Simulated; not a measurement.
# Ba2PtCoS4, r2SCAN: a self-consistent calculation at fixed positions

Program: an electronic-structure code (development build), plane waves with its own PAW datasets. The cell is a crystal's, with a point defect. It was generated, and needn't be a real material.

## Input

Lengths are in Å, energies in eV and positions fractional. Keys for the starting density, mixing and convergence are left out.

```yaml
crystal:
  lattice:
    - [4.757237, -0.057287, -0.008783]
    - [-0.111955, 9.189779, 0.094768]
    - [-0.044459, 0.048889, 4.809884]
  atoms:
    - { symbol: Ba, position: [0.74788, 0.17422, 0.758906] }
    - { symbol: Ba, position: [0.300816, 0.791084, 0.202045] }
    - { symbol: Pt, position: [0.803239, 0.602677, 0.69954] }
    - { symbol: Co, position: [0.233191, 0.421626, 0.281208] }
    - { symbol: S, position: [0.730959, 0.833861, 0.756977] }
    - { symbol: S, position: [0.24899, 0.136288, 0.245527] }
    - { symbol: S, position: [0.727875, 0.495783, 0.26762] }
    - { symbol: S, position: [0.257667, 0.50743, 0.736931] }
kpoints:
  mp_grid: { grid: [4, 2, 4], shift: [0.0, 0.0, 0.0] }
magnetization:
  spin_polarized: false
scf:
  occupations: { method: fermi_dirac }
  lower_state_search: "off"
hamiltonian:
  pseudopotentials: { kind: paw }
  xc: r2scan
basis:
  ecutwfc: 500
```

## Result

- Free energy: -33228.9480 eV per cell, -4153.6185 eV per atom (its zero depends on the PAW datasets)
- Energy extrapolated to zero smearing: -33228.8633 eV per cell
- Valence electrons: 79
- k-points at the start of the run: 20
- Spin: not polarised

Electrons near each atom are the smooth valence density's integral over a sphere (radii in Å: Ba 1.40, Pt 1.40, Co 1.39, S 1.32). The spheres may overlap, only waves up to 11 Å⁻¹ are summed, and the values aren't ionic charges.

| Atom | Electrons |
|---|---|
| Ba 1 | 7.28 |
| Ba 2 | 7.33 |
| Pt 3 | 17.18 |
| Co 4 | 16.30 |
| S 5 | 5.55 |
| S 6 | 5.24 |
| S 7 | 5.35 |
| S 8 | 5.34 |

Long-wave Fourier components of the smooth valence density, as its integral over the cell times exp(-iG·r), in electrons:

| h k l | d, Å | Re | Im |
|---|---|---|---|
| 0 1 0 | 9.186 | -26.3 | 3.83 |
| 0 0 1 | 4.809 | -5.80 | -0.59 |
| 1 0 0 | 4.756 | 3.01 | -0.90 |
| 0 2 0 | 4.593 | 9.21 | -4.13 |
| 0 1 1 | 4.297 | -4.17 | 2.63 |
| 1 -1 0 | 4.266 | 6.15 | 2.81 |
| 0 1 -1 | 4.225 | 19.0 | -2.39 |
| 1 1 0 | 4.183 | -15.9 | 2.75 |
| 1 0 -1 | 3.400 | 30.0 | -5.39 |
| 1 0 1 | 3.364 | -33.5 | 1.55 |
| 0 2 1 | 3.356 | 17.0 | -2.27 |
| 1 -2 0 | 3.344 | -17.9 | -0.72 |
| 0 2 -1 | 3.288 | -25.3 | 5.93 |
| 1 2 0 | 3.265 | 22.8 | -7.71 |

This state isn't known to be the ground state.
